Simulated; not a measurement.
# Ba2F2Zn2Sb2, PBE: a self-consistent calculation at fixed positions

Program: an electronic-structure code (development build), plane waves with its own PAW datasets. The cell is strained, with displaced atoms. It was generated, and needn't be a real material.

## Input

Lengths are in Å, energies in eV and positions fractional. Keys for the starting density, mixing and convergence are left out.

```yaml
crystal:
  lattice:
    - [4.395143, -0.002369, 0.000963]
    - [-0.002369, 4.43364, 0.004214]
    - [0.002122, 0.009284, 9.688072]
  atoms:
    - { symbol: Ba, position: [0.666227, 0.827636, 0.360988] }
    - { symbol: Ba, position: [0.252297, 0.323915, 0.64292] }
    - { symbol: F, position: [0.261092, 0.702315, 0.513632] }
    - { symbol: F, position: [0.786367, 0.267762, 0.50523] }
    - { symbol: Zn, position: [0.256606, 0.748857, 0.989701] }
    - { symbol: Zn, position: [0.790222, 0.267595, 0.943314] }
    - { symbol: Sb, position: [0.246827, 0.296792, 0.164497] }
    - { symbol: Sb, position: [0.78486, 0.778168, 0.82603] }
kpoints:
  mp_grid: { grid: [4, 4, 2], shift: [0.5, 0.5, 0.5] }
magnetization:
  spin_polarized: false
scf:
  occupations: { method: fermi_dirac }
  lower_state_search: "off"
hamiltonian:
  pseudopotentials: { kind: paw }
  xc: pbe
basis:
  ecutwfc: 420
```

## Result

- Free energy: -33129.7486 eV per cell, -4141.2186 eV per atom (its zero depends on the PAW datasets)
- Energy extrapolated to zero smearing: -33129.7471 eV per cell
- Valence electrons: 88
- k-points at the start of the run: 16
- Spin: not polarised

Electrons near each atom are the smooth valence density's integral over a sphere (radii in Å: Ba 1.40, F 0.96, Zn 1.40, Sb 1.40). The spheres may overlap, only waves up to 11 Å⁻¹ are summed, and the values aren't ionic charges.

| Atom | Electrons |
|---|---|
| Ba 1 | 7.41 |
| Ba 2 | 7.57 |
| F 3 | 6.79 |
| F 4 | 6.72 |
| Zn 5 | 11.22 |
| Zn 6 | 11.30 |
| Sb 7 | 13.18 |
| Sb 8 | 13.38 |

Long-wave Fourier components of the smooth valence density, as its integral over the cell times exp(-iG·r), in electrons:

| h k l | d, Å | Re | Im |
|---|---|---|---|
| 0 0 1 | 9.688 | 11.2 | 6.07 |
| 0 0 2 | 4.844 | 15.4 | 5.63 |
| 0 1 0 | 4.434 | -4.98 | -0.01 |
| 1 0 0 | 4.395 | 2.82 | -1.50 |
| 0 1 1 | 4.034 | -8.43 | 0.65 |
| 0 1 -1 | 4.029 | 9.66 | 0.29 |
| 1 0 1 | 4.003 | -9.82 | 3.60 |
| 1 0 -1 | 4.002 | 17.4 | -5.84 |
| 0 1 2 | 3.274 | -20.2 | 7.99 |
| 0 1 -2 | 3.267 | 14.8 | -6.11 |
| 1 0 2 | 3.256 | -26.9 | -1.85 |
| 1 0 -2 | 3.254 | 29.5 | -3.85 |
| 0 0 3 | 3.229 | -10.3 | 9.40 |
| 1 -1 0 | 3.123 | -4.70 | 11.5 |

This state isn't known to be the ground state.
